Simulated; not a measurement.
# C4Ir2Tm4, PBE +U: a self-consistent calculation at fixed positions

Program: an electronic-structure code (development build), plane waves with its own PAW datasets. The cell is a known structure type with other elements put in, at an estimated volume. It was generated, and needn't be a real material.

## Input

Lengths are in Å, energies in eV and positions fractional. Keys for the starting density, mixing and convergence are left out.

```yaml
crystal:
  lattice:
    - [3.50304606, 3.50304606, 0.0]
    - [-3.50304606, 3.50304606, 0.0]
    - [1.75152353, 1.75152353, -6.28165879]
  atoms:
    - { symbol: C, position: [0.1677, 0.0, 0.6646] }
    - { symbol: C, position: [0.6677, 0.5, 0.6646] }
    - { symbol: C, position: [0.3323, 0.5, 0.3354] }
    - { symbol: C, position: [0.8323, 0.0, 0.3354] }
    - { symbol: Ir, position: [0.0, 0.0, 0.0], spin: 1.0 }
    - { symbol: Ir, position: [0.5, 0.5, 0.0], spin: -1.0 }
    - { symbol: Tm, position: [0.3548, 0.0, 0.2904], spin: 2.0 }
    - { symbol: Tm, position: [0.8548, 0.5, 0.2904], spin: -2.0 }
    - { symbol: Tm, position: [0.1452, 0.5, 0.7096], spin: 2.0 }
    - { symbol: Tm, position: [0.6452, 0.0, 0.7096], spin: -2.0 }
kpoints:
  mp_grid: { grid: [4, 4, 3], shift: [0.5, 0.5, 0.0] }
magnetization:
  spin_polarized: true
scf:
  occupations: { method: fermi_dirac, width: 0.0656 }
hamiltonian:
  pseudopotentials: { kind: paw }
  xc: pbe
  hubbard:
    projectors: all-electron-ortho-atomic
    sites: [{ species: Tm, l: f, u: 3.3, j: 0.6 }]
basis:
  ecutwfc: 420
```

## Result

- Free energy: -76519.8128 eV per cell, -7651.9813 eV per atom (its zero depends on the PAW datasets)
- Energy extrapolated to zero smearing: -76519.7526 eV per cell
- Valence electrons: 142
- k-points at the start of the run: 12
- Spin: collinear
- Total spin moment of the cell: about 0.0 μB

Electrons near each atom are the smooth valence density's integral over a sphere (radii in Å: C 1.06, Ir 1.40, Tm 1.40). The spheres may overlap, only waves up to 11 Å⁻¹ are summed, and the values aren't ionic charges. The spin moments are the program's own, from other spheres that don't overlap.

| Atom | Electrons | Spin moment, μB |
|---|---|---|
| C 1 | 3.71 | 0.00 |
| C 2 | 3.71 | 0.00 |
| C 3 | 3.71 | -0.01 |
| C 4 | 3.71 | 0.01 |
| Ir 5 | 16.02 | 0.00 |
| Ir 6 | 16.02 | 0.00 |
| Tm 7 | 20.92 | 1.85 |
| Tm 8 | 20.92 | -1.85 |
| Tm 9 | 20.92 | 1.85 |
| Tm 10 | 20.92 | -1.85 |

Long-wave Fourier components of the smooth valence density, as its integral over the cell times exp(-iG·r), in electrons:

| h k l | d, Å | Re | Im |
|---|---|---|---|
| 0 0 1 | 6.282 | 1.69 | 0.00 |
| 1 1 0 | 3.374 | -13.5 | 0.00 |
| 1 1 1 | 3.374 | -13.5 | 0.00 |
| 1 -1 0 | 3.374 | -13.5 | 0.00 |
| 1 -1 1 | 3.374 | -13.5 | 0.00 |
| 0 0 2 | 3.141 | -39.8 | 0.00 |
| 1 1 2 | 2.687 | 62.9 | 0.00 |
| 1 1 -1 | 2.687 | 62.9 | 0.00 |
| 1 -1 2 | 2.687 | 62.9 | 0.00 |
| 1 -1 -1 | 2.687 | 62.9 | 0.00 |
| 2 0 1 | 2.477 | 78.1 | 0.00 |
| 0 2 0 | 2.477 | 78.1 | 0.00 |
| 0 2 1 | 2.304 | -2.32 | 0.02 |
| 0 2 -1 | 2.304 | -2.32 | -0.02 |

This state isn't known to be the ground state. An open f shell has many self-consistent states, and a run often ends in a higher one.
